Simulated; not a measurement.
# CdTeO6Sr2, PBE: a self-consistent calculation at fixed positions

Program: an electronic-structure code (development build), plane waves with its own PAW datasets. The cell is a known structure type with other elements put in, at an estimated volume. It was generated, and needn't be a real material.

## Input

Lengths are in Å, energies in eV and positions fractional. Keys for the starting density, mixing and convergence are left out.

```yaml
crystal:
  lattice:
    - [0.0, 4.243788, 4.243788]
    - [4.243788, 0.0, 4.243788]
    - [4.243788, 4.243788, 0.0]
  atoms:
    - { symbol: Cd, position: [0.5, 0.5, 0.5] }
    - { symbol: Te, position: [0.0, 0.0, 0.0] }
    - { symbol: O, position: [0.725, 0.275, 0.275] }
    - { symbol: O, position: [0.275, 0.725, 0.275] }
    - { symbol: O, position: [0.275, 0.725, 0.725] }
    - { symbol: O, position: [0.725, 0.275, 0.725] }
    - { symbol: O, position: [0.275, 0.275, 0.725] }
    - { symbol: O, position: [0.725, 0.725, 0.275] }
    - { symbol: Sr, position: [0.25, 0.25, 0.25] }
    - { symbol: Sr, position: [0.75, 0.75, 0.75] }
kpoints:
  mp_grid: { grid: [4, 4, 4], shift: [0.0, 0.0, 0.0] }
magnetization:
  spin_polarized: false
scf:
  occupations: { method: fermi_dirac }
  lower_state_search: "off"
hamiltonian:
  pseudopotentials: { kind: paw }
  xc: pbe
total_charge: 1
basis:
  ecutwfc: 420
```

## Result

- Free energy: -25732.2122 eV per cell, -2573.2212 eV per atom (its zero depends on the PAW datasets)
- Energy extrapolated to zero smearing: -25732.1387 eV per cell
- Valence electrons: 91
- k-points at the start of the run: 8
- Spin: not polarised

Electrons near each atom are the smooth valence density's integral over a sphere (radii in Å: Cd 1.40, Te 1.40, O 0.95, Sr 1.40). The spheres may overlap, only waves up to 11 Å⁻¹ are summed, and the values aren't ionic charges.

| Atom | Electrons |
|---|---|
| Cd 1 | 20.26 |
| Te 2 | 13.61 |
| O 3 | 5.57 |
| O 4 | 5.57 |
| O 5 | 5.57 |
| O 6 | 5.57 |
| O 7 | 5.57 |
| O 8 | 5.57 |
| Sr 9 | 7.87 |
| Sr 10 | 7.87 |

Long-wave Fourier components of the smooth valence density, as its integral over the cell times exp(-iG·r), in electrons:

| h k l | d, Å | Re | Im |
|---|---|---|---|
| 0 0 1 | 4.900 | -9.42 | 0.00 |
| 0 1 0 | 4.900 | -9.42 | 0.00 |
| 1 0 0 | 4.900 | -9.42 | 0.00 |
| 1 1 1 | 4.900 | -9.42 | 0.00 |
| 0 1 1 | 4.244 | 25.7 | 0.00 |
| 1 0 1 | 4.244 | 25.7 | 0.00 |
| 1 1 0 | 4.244 | 25.7 | 0.00 |
| 1 2 1 | 3.001 | 23.5 | 0.00 |
| 2 1 1 | 3.001 | 23.5 | 0.00 |
| 0 1 -1 | 3.001 | 23.5 | 0.00 |
| 1 0 -1 | 3.001 | 23.5 | 0.00 |
| 1 1 2 | 3.001 | 23.5 | 0.00 |
| 1 -1 0 | 3.001 | 23.5 | 0.00 |
| 0 1 2 | 2.559 | -2.68 | 0.00 |

This state isn't known to be the ground state.
